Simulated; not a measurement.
# NEu, r2SCAN: a self-consistent calculation at fixed positions

Program: an electronic-structure code (development build), plane waves with its own PAW datasets. The cell is a known structure type with other elements put in, at an estimated volume. It was generated, and needn't be a real material.

## Input

Lengths are in Å, energies in eV and positions fractional. Keys for the starting density, mixing and convergence are left out.

```yaml
crystal:
  lattice:
    - [3.537654, 0.0, 0.0]
    - [0.0, 3.537654, 0.0]
    - [0.0, 0.0, 3.537654]
  atoms:
    - { symbol: "N", position: [0.0, 0.0, 0.0] }
    - { symbol: Eu, position: [0.5, 0.5, 0.5] }
kpoints:
  mp_grid: { grid: [5, 5, 5], shift: [0.5, 0.5, 0.5] }
magnetization:
  spin_polarized: false
scf:
  occupations: { method: fermi_dirac }
  lower_state_search: standard
hamiltonian:
  pseudopotentials: { kind: paw }
  xc: r2scan
basis:
  ecutwfc: 500
```

## Result

- Free energy: -9157.5168 eV per cell, -4578.7584 eV per atom (its zero depends on the PAW datasets)
- Energy extrapolated to zero smearing: -9157.4875 eV per cell
- Valence electrons: 22
- k-points at the start of the run: 63 (the crystal's symmetry wasn't imposed)
- Spin: not polarised

Electrons near each atom are the smooth valence density's integral over a sphere (radii in Å: N 1.02, Eu 1.40). The spheres may overlap, only waves up to 11 Å⁻¹ are summed, and the values aren't ionic charges.

| Atom | Electrons |
|---|---|
| N 1 | 4.44 |
| Eu 2 | 14.52 |

Long-wave Fourier components of the smooth valence density, as its integral over the cell times exp(-iG·r), in electrons:

| h k l | d, Å | Re | Im |
|---|---|---|---|
| 0 0 1 | 3.538 | -6.92 | 0.00 |
| 0 1 0 | 3.538 | -6.92 | 0.00 |
| 1 0 0 | 3.538 | -6.92 | 0.00 |
| 0 1 1 | 2.502 | 10.8 | 0.00 |
| 0 1 -1 | 2.502 | 10.8 | 0.00 |
| 1 0 1 | 2.502 | 10.8 | 0.00 |
| 1 0 -1 | 2.502 | 10.8 | 0.00 |
| 1 1 0 | 2.502 | 10.8 | 0.00 |
| 1 -1 0 | 2.502 | 10.8 | 0.00 |
| 1 1 1 | 2.042 | -4.28 | 0.00 |
| 1 1 -1 | 2.042 | -4.28 | 0.00 |
| 1 -1 1 | 2.042 | -4.28 | 0.00 |
| 1 -1 -1 | 2.042 | -4.28 | 0.00 |
| 0 0 2 | 1.769 | 6.14 | 0.00 |

This state isn't known to be the ground state.
